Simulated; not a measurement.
# WCl4, a composed functional: a self-consistent calculation at fixed positions

Program: an electronic-structure code (development build), plane waves with its own PAW datasets. The cell is a crystal's, with a point defect. It was generated, and needn't be a real material.

## Input

Lengths are in Å, energies in eV and positions fractional. Keys for the starting density, mixing and convergence are left out.

```yaml
crystal:
  lattice:
    - [0.020055, -0.026648, 3.970924]
    - [4.220604, -4.329748, 2.035029]
    - [4.191408, 4.320606, -1.992459]
  atoms:
    - { symbol: W, position: [0.983713, 0.005546, 0.000978] }
    - { symbol: Cl, position: [0.375001, 0.804163, 0.370312] }
    - { symbol: Cl, position: [0.134437, 0.688214, 0.820352] }
    - { symbol: Cl, position: [0.811797, 0.182715, 0.702878] }
    - { symbol: Cl, position: [0.993857, 0.327634, 0.197457] }
kpoints:
  mp_grid: { grid: [5, 3, 3], shift: [0.0, 0.5, 0.5] }
magnetization:
  spin_polarized: false
scf:
  occupations: { method: fermi_dirac, width: 0.0433 }
  lower_state_search: "off"
hamiltonian:
  pseudopotentials: { kind: paw }
  xc:
    exchange: { pbe: { weight: 1.0, kappa: 1.236, mu: 0.1226 } }
    correlation: { pbe: { weight: 1.0, beta: 0.074 } }
basis:
  ecutwfc: 420
```

## Result

- Free energy: -14471.8327 eV per cell, -2894.3665 eV per atom (its zero depends on the PAW datasets)
- Energy extrapolated to zero smearing: -14471.8061 eV per cell
- Valence electrons: 42
- k-points at the start of the run: 23
- Spin: not polarised

Electrons near each atom are the smooth valence density's integral over a sphere (radii in Å: W 1.40, Cl 1.28). The spheres may overlap, only waves up to 11 Å⁻¹ are summed, and the values aren't ionic charges.

| Atom | Electrons |
|---|---|
| W 1 | 12.45 |
| Cl 2 | 6.12 |
| Cl 3 | 6.26 |
| Cl 4 | 6.32 |
| Cl 5 | 6.22 |

Long-wave Fourier components of the smooth valence density, as its integral over the cell times exp(-iG·r), in electrons:

| h k l | d, Å | Re | Im |
|---|---|---|---|
| 0 1 0 | 6.027 | 10.9 | 0.13 |
| 0 0 1 | 6.015 | 10.1 | 0.89 |
| 0 1 -1 | 4.312 | 6.93 | -3.02 |
| 0 1 1 | 4.206 | 5.80 | -0.56 |
| 1 1 -1 | 3.625 | 16.4 | -2.65 |
| 1 1 0 | 3.605 | 14.7 | -3.31 |
| 1 0 0 | 3.588 | 14.1 | -1.35 |
| 1 0 -1 | 3.577 | 15.6 | -1.79 |
| 0 2 0 | 3.014 | -2.26 | -0.48 |
| 0 0 2 | 3.008 | -0.77 | 2.19 |
| 1 2 -1 | 2.783 | -2.79 | 3.53 |
| 1 1 -2 | 2.768 | 5.04 | -0.59 |
| 1 2 0 | 2.760 | 5.92 | 0.43 |
| 1 0 1 | 2.748 | 7.26 | 2.05 |

This state isn't known to be the ground state.
